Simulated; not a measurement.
# RbNbO3, r2SCAN50: a self-consistent calculation at fixed positions

Program: an electronic-structure code (development build), plane waves with its own PAW datasets. The cell is strained, with displaced atoms. It was generated, and needn't be a real material.

## Input

Lengths are in Å, energies in eV and positions fractional. Keys for the starting density, mixing and convergence are left out.

```yaml
crystal:
  lattice:
    - [3.867756, -0.035317, 0.120292]
    - [-0.035317, 3.916912, 0.055945]
    - [0.129488, 0.060222, 4.296414]
  atoms:
    - { symbol: Rb, position: [0.997565, 0.011552, 0.993283] }
    - { symbol: Nb, position: [0.499447, 0.495674, 0.519549], spin: 1.0 }
    - { symbol: O, position: [0.505385, 0.501057, 0.956591] }
    - { symbol: O, position: [0.501358, 0.995966, 0.476859] }
    - { symbol: O, position: [0.993978, 0.499371, 0.458898] }
kpoints:
  mp_grid: { grid: [3, 3, 3], shift: [0, 0, 0] }
magnetization:
  spin_polarized: true
scf:
  occupations: { method: fermi_dirac, width: 0.029 }
hamiltonian:
  pseudopotentials: { kind: paw }
  xc: r2scan50
basis:
  ecutwfc: 500
```

## Result

The hybrid ran on the mesh above. Its free energy and density were then corrected to a 5×5×4 mesh, by adding the change that an r2SCAN run showed between the two meshes.

- Free energy: -9547.8723 eV per cell, -1909.5745 eV per atom (its zero depends on the PAW datasets)
- Valence electrons: 40
- k-points at the start of the run: 14
- Spin: collinear, with every site's spin moment under 0.01 μB

Electrons near each atom are the smooth valence density's integral over a sphere (radii in Å: Rb 1.40, Nb 1.40, O 0.95). The spheres may overlap, only waves up to 11 Å⁻¹ are summed, and the values aren't ionic charges.

| Atom | Electrons |
|---|---|
| Rb 1 | 7.59 |
| Nb 2 | 11.92 |
| O 3 | 5.80 |
| O 4 | 5.88 |
| O 5 | 5.89 |

Long-wave Fourier components of the smooth valence density, as the integral over the cell of the density times exp(-iG·r), in electrons:

| h k l | d, Å | Re | Im |
|---|---|---|---|
| 0 0 1 | 4.289 | -8.02 | 0.68 |
| 0 1 0 | 3.915 | -7.82 | -0.48 |
| 1 0 0 | 3.862 | -7.78 | 0.48 |
| 1 0 1 | 2.962 | 6.16 | -2.39 |
| 0 1 1 | 2.934 | 5.90 | -1.57 |
| 0 1 -1 | 2.850 | 5.57 | 1.16 |
| 1 0 -1 | 2.786 | 5.62 | 2.30 |
| 1 -1 0 | 2.776 | 5.30 | 0.06 |
| 1 1 0 | 2.723 | 5.14 | -0.47 |
| 1 1 1 | 2.368 | 8.98 | 3.06 |
| 1 -1 1 | 2.356 | 8.96 | 3.53 |
| 1 -1 -1 | 2.306 | 8.68 | -2.93 |
| 1 1 -1 | 2.235 | 8.35 | -3.27 |
| 0 0 2 | 2.144 | 15.4 | 3.62 |

This state isn't known to be the ground state.
